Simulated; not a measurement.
# BaHSiSn, a composed functional: a self-consistent calculation at fixed positions

Program: an electronic-structure code (development build), plane waves with its own PAW datasets. The cell is a known structure type with other elements put in, then strained and with its atoms displaced. It was generated, and needn't be a real material.

## Input

Lengths are in Å, energies in eV and positions fractional. Keys for the starting density, mixing and convergence are left out.

```yaml
crystal:
  lattice:
    - [4.452244, -0.084318, -0.008954]
    - [-2.299144, 3.923437, 0.006917]
    - [-0.010971, 0.003451, 5.626066]
  atoms:
    - { symbol: Ba, position: [0.016701, 0.99481, 0.994809] }
    - { symbol: H, position: [0.691823, 0.314692, 0.897376] }
    - { symbol: Si, position: [0.347069, 0.674906, 0.46971] }
    - { symbol: Sn, position: [0.679972, 0.312812, 0.534356] }
kpoints:
  mp_grid: { grid: [5, 5, 3], shift: [0.0, 0.5, 0.5] }
magnetization:
  spin_polarized: false
scf:
  occupations: { method: cold, width: 0.199 }
  lower_state_search: "off"
hamiltonian:
  pseudopotentials: { kind: paw }
  xc: { exchange: r2scan, correlation: pbesol }
basis:
  ecutwfc: 500
```

## Result

- Free energy: -12680.7833 eV per cell, -3170.1958 eV per atom (its zero depends on the PAW datasets)
- Energy extrapolated to zero smearing: -12680.7811 eV per cell
- Valence electrons: 29
- k-points at the start of the run: 38
- Spin: not polarised

Electrons near each atom are the smooth valence density's integral over a sphere (radii in Å: Ba 1.40, H 0.66, Si 1.40, Sn 1.40). The spheres may overlap, only waves up to 11 Å⁻¹ are summed, and the values aren't ionic charges.

| Atom | Electrons |
|---|---|
| Ba 1 | 7.36 |
| H 2 | 0.66 |
| Si 3 | 3.29 |
| Sn 4 | 12.36 |

Long-wave Fourier components of the smooth valence density, as its integral over the cell times exp(-iG·r), in electrons:

| h k l | d, Å | Re | Im |
|---|---|---|---|
| 0 0 1 | 5.626 | -6.49 | 2.71 |
| 1 -1 0 | 3.925 | -3.22 | -6.90 |
| 0 1 0 | 3.879 | -0.07 | -7.97 |
| 1 0 0 | 3.799 | -0.76 | 7.54 |
| 1 -1 -1 | 3.225 | 7.66 | 5.43 |
| 1 -1 1 | 3.213 | 11.5 | 2.84 |
| 0 1 1 | 3.195 | 9.69 | 5.51 |
| 0 1 -1 | 3.192 | 5.00 | 6.74 |
| 1 0 -1 | 3.152 | 9.97 | -5.64 |
| 1 0 1 | 3.144 | 5.42 | -6.91 |
| 0 0 2 | 2.813 | 10.8 | -2.09 |
| 1 -1 -2 | 2.291 | -0.72 | -5.85 |
| 1 -1 2 | 2.282 | -3.82 | -3.01 |
| 0 1 2 | 2.279 | -2.47 | -4.32 |

This state isn't known to be the ground state.
